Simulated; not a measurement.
# Sn2Ca6H4, PBE: a self-consistent calculation at fixed positions

Program: an electronic-structure code (development build), plane waves with its own PAW datasets. The cell is strained, with displaced atoms. It was generated, and needn't be a real material.

## Input

Lengths are in Å, energies in eV and positions fractional. Keys for the starting density, mixing and convergence are left out.

```yaml
crystal:
  lattice:
    - [4.431013, 5.526671, 0.012923]
    - [4.557153, -5.625023, -0.116353]
    - [0.060896, -0.059346, -5.055488]
  atoms:
    - { symbol: Sn, position: [0.708321, 0.314058, 0.750483] }
    - { symbol: Sn, position: [0.300652, 0.721058, 0.254388] }
    - { symbol: Ca, position: [0.096195, 0.886369, 0.753042] }
    - { symbol: Ca, position: [0.881595, 0.101966, 0.224997] }
    - { symbol: Ca, position: [0.591991, 0.780817, 0.747199] }
    - { symbol: Ca, position: [0.390596, 0.223019, 0.263036] }
    - { symbol: Ca, position: [0.830764, 0.56957, 0.257919] }
    - { symbol: Ca, position: [0.202646, 0.414942, 0.753135] }
    - { symbol: H, position: [0.190516, 0.137169, 0.977272] }
    - { symbol: H, position: [0.860596, 0.88595, 0.498199] }
    - { symbol: H, position: [0.853179, 0.875191, 0.971654] }
    - { symbol: H, position: [0.137365, 0.152834, 0.519973] }
kpoints:
  mp_grid: { grid: [3, 3, 4], shift: [0.5, 0.5, 0.5] }
magnetization:
  spin_polarized: false
scf:
  occupations: { method: fermi_dirac }
  lower_state_search: "off"
hamiltonian:
  pseudopotentials: { kind: paw }
  xc: pbe
basis:
  ecutwfc: 420
```

## Result

- Free energy: -23019.6577 eV per cell, -1918.3048 eV per atom (its zero depends on the PAW datasets)
- Energy extrapolated to zero smearing: -23019.6541 eV per cell
- Valence electrons: 92
- k-points at the start of the run: 18
- Spin: not polarised

Electrons near each atom are the smooth valence density's integral over a sphere (radii in Å: Sn 1.40, Ca 1.40, H 0.66). The spheres may overlap, only waves up to 11 Å⁻¹ are summed, and the values aren't ionic charges.

| Atom | Electrons |
|---|---|
| Sn 1 | 12.32 |
| Sn 2 | 12.32 |
| Ca 3 | 8.58 |
| Ca 4 | 8.52 |
| Ca 5 | 8.45 |
| Ca 6 | 8.48 |
| Ca 7 | 8.44 |
| Ca 8 | 8.46 |
| H 9 | 0.70 |
| H 10 | 0.70 |
| H 11 | 0.71 |
| H 12 | 0.69 |

Long-wave Fourier components of the smooth valence density, as its integral over the cell times exp(-iG·r), in electrons:

| h k l | d, Å | Re | Im |
|---|---|---|---|
| 0 1 0 | 7.071 | -3.25 | 0.31 |
| 1 0 0 | 6.922 | 1.34 | -0.45 |
| 1 -1 0 | 5.574 | -4.10 | -1.20 |
| 0 0 1 | 5.053 | 0.05 | 0.57 |
| 1 1 0 | 4.492 | 13.4 | -1.10 |
| 0 1 1 | 4.177 | 5.05 | -2.28 |
| 1 0 1 | 4.088 | -5.45 | 0.35 |
| 1 0 -1 | 4.074 | 7.61 | 1.00 |
| 0 1 -1 | 4.049 | -2.71 | 1.12 |
| 1 -1 -1 | 3.787 | 1.37 | -1.80 |
| 1 -1 1 | 3.702 | -1.18 | 4.04 |
| 0 2 0 | 3.536 | -17.6 | 4.68 |
| 2 0 0 | 3.461 | -18.5 | 3.69 |
| 1 -2 0 | 3.461 | 16.5 | 5.22 |

This state isn't known to be the ground state.
